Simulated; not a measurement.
# NdBi, HSE06: a self-consistent calculation at fixed positions

Program: an electronic-structure code (development build), plane waves with its own PAW datasets. The cell is a known structure type with other elements put in, at an estimated volume. It was generated, and needn't be a real material.

## Input

Lengths are in Å, energies in eV and positions fractional. Keys for the starting density, mixing and convergence are left out.

```yaml
crystal:
  lattice:
    - [0.0, 3.296341, 3.296341]
    - [3.296341, 0.0, 3.296341]
    - [3.296341, 3.296341, 0.0]
  atoms:
    - { symbol: Nd, position: [0.0, 0.0, 0.0] }
    - { symbol: Bi, position: [0.5, 0.5, 0.5] }
kpoints:
  mp_grid: { grid: [3, 3, 3], shift: [0, 0, 0] }
magnetization:
  spin_polarized: false
scf:
  occupations: { method: fermi_dirac }
hamiltonian:
  pseudopotentials: { kind: paw }
  xc: hse06
basis:
  ecutwfc: 420
```

## Result

The hybrid ran on the mesh above. Its free energy and density were then corrected to a 5×5×5 mesh, by adding the change that a PBE run showed between the two meshes.

- Free energy: -19732.6645 eV per cell, -9866.3322 eV per atom (its zero depends on the PAW datasets)
- Valence electrons: 29
- Spin: not polarised

Electrons near each atom are the smooth valence density's integral over a sphere (radii in Å: Nd 1.40, Bi 1.40). The spheres may overlap, only waves up to 11 Å⁻¹ are summed, and the values aren't ionic charges.

| Atom | Electrons |
|---|---|
| Nd 1 | 11.41 |
| Bi 2 | 13.04 |

Long-wave Fourier components of the smooth valence density, as its integral over the cell times exp(-iG·r), in electrons:

| h k l | d, Å | Re | Im |
|---|---|---|---|
| 0 0 1 | 3.806 | -1.59 | 0.00 |
| 0 1 0 | 3.806 | -1.59 | 0.00 |
| 1 0 0 | 3.806 | -1.59 | 0.00 |
| 1 1 1 | 3.806 | -1.59 | 0.00 |
| 0 1 1 | 3.296 | 16.0 | 0.00 |
| 1 0 1 | 3.296 | 16.0 | 0.00 |
| 1 1 0 | 3.296 | 16.0 | 0.00 |
| 0 1 -1 | 2.331 | 10.1 | 0.00 |
| 1 0 -1 | 2.331 | 10.1 | 0.00 |
| 1 1 2 | 2.331 | 10.1 | 0.00 |
| 1 2 1 | 2.331 | 10.1 | 0.00 |
| 1 -1 0 | 2.331 | 10.1 | 0.00 |
| 2 1 1 | 2.331 | 10.1 | 0.00 |
| 1 1 -1 | 1.988 | -1.01 | 0.00 |

A later search on this cell and these settings reached a lower state, so the state above isn't the ground state.
